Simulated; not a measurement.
# Sc6Ag6Sn6, PBE: a self-consistent calculation at fixed positions

Program: an electronic-structure code (development build), plane waves with its own PAW datasets. The cell is a crystal's, with a point defect. It was generated, and needn't be a real material.

## Input

Lengths are in Å, energies in eV and positions fractional. Keys for the starting density, mixing and convergence are left out.

```yaml
crystal:
  lattice:
    - [3.679425, 6.451201, 0.165868]
    - [-3.533985, 6.367231, -0.020815]
    - [0.228754, 0.10262, 8.724214]
  atoms:
    - { symbol: Sc, position: [0.559888, 0.451487, 0.249815] }
    - { symbol: Sc, position: [0.55773, 0.431522, 0.755102] }
    - { symbol: Sc, position: [0.445255, 0.999577, 0.248102] }
    - { symbol: Sc, position: [0.436967, 0.001347, 0.744] }
    - { symbol: Sc, position: [0.99672, 0.559714, 0.245246] }
    - { symbol: Sc, position: [0.002723, 0.562936, 0.74019] }
    - { symbol: Ag, position: [0.242837, 0.754144, 0.996942] }
    - { symbol: Ag, position: [0.244701, 0.76059, 0.501225] }
    - { symbol: Ag, position: [0.75877, 0.994703, 0.995364] }
    - { symbol: Sn, position: [0.747964, 0.007821, 0.493789] }
    - { symbol: Ag, position: [0.019376, 0.242855, 0.991526] }
    - { symbol: Ag, position: [0.990307, 0.255649, 0.510956] }
    - { symbol: Sn, position: [0.663724, 0.674112, 0.996289] }
    - { symbol: Sn, position: [0.654214, 0.674334, 0.507251] }
    - { symbol: Ag, position: [0.329205, 0.336243, 0.998759] }
    - { symbol: Sn, position: [0.33258, 0.326497, 0.506483] }
    - { symbol: Sn, position: [0.009984, 0.978634, 0.261154] }
    - { symbol: Sn, position: [0.006355, 0.993604, 0.754281] }
kpoints:
  mp_grid: { grid: [3, 3, 2], shift: [0.0, 0.5, 0.5] }
magnetization:
  spin_polarized: false
scf:
  occupations: { method: fermi_dirac }
  lower_state_search: "off"
hamiltonian:
  pseudopotentials: { kind: paw }
  xc: pbe
basis:
  ecutwfc: 420
```

## Result

- Free energy: -94508.5781 eV per cell, -5250.4766 eV per atom (its zero depends on the PAW datasets)
- Energy extrapolated to zero smearing: -94508.3957 eV per cell
- Valence electrons: 264
- k-points at the start of the run: 9
- Spin: not polarised

Electrons near each atom are the smooth valence density's integral over a sphere (radii in Å: Sc 1.40, Ag 1.40, Sn 1.40). The spheres may overlap, only waves up to 11 Å⁻¹ are summed, and the values aren't ionic charges.

| Atom | Electrons |
|---|---|
| Sc 1 | 9.33 |
| Sc 2 | 9.35 |
| Sc 3 | 9.38 |
| Sc 4 | 9.42 |
| Sc 5 | 9.35 |
| Sc 6 | 9.39 |
| Ag 7 | 18.12 |
| Ag 8 | 18.18 |
| Ag 9 | 18.09 |
| Sn 10 | 12.41 |
| Ag 11 | 18.08 |
| Ag 12 | 18.13 |
| Sn 13 | 12.41 |
| Sn 14 | 12.47 |
| Ag 15 | 18.14 |
| Sn 16 | 12.47 |
| Sn 17 | 12.38 |
| Sn 18 | 12.39 |

Long-wave Fourier components of the smooth valence density, as the integral over the cell of the density times exp(-iG·r), in electrons:

| h k l | d, Å | Re | Im |
|---|---|---|---|
| 0 0 1 | 8.714 | 9.46 | 4.29 |
| 1 1 0 | 6.407 | 14.8 | -0.14 |
| 1 0 0 | 6.340 | 16.9 | -12.6 |
| 0 1 0 | 6.222 | 13.3 | -1.62 |
| 1 0 1 | 5.270 | -0.37 | -0.37 |
| 1 1 1 | 5.217 | -2.62 | 10.9 |
| 0 1 -1 | 5.146 | -1.62 | -3.21 |
| 1 1 -1 | 5.108 | -5.78 | 10.7 |
| 1 0 -1 | 4.994 | -2.22 | -3.31 |
| 0 1 1 | 4.984 | 5.10 | -3.20 |
| 0 0 2 | 4.357 | 65.2 | 0.74 |
| 2 1 0 | 3.710 | 21.5 | -33.6 |
| 1 0 2 | 3.689 | 0.54 | -8.74 |
| 1 1 2 | 3.640 | -1.53 | 3.08 |

This state isn't known to be the ground state.
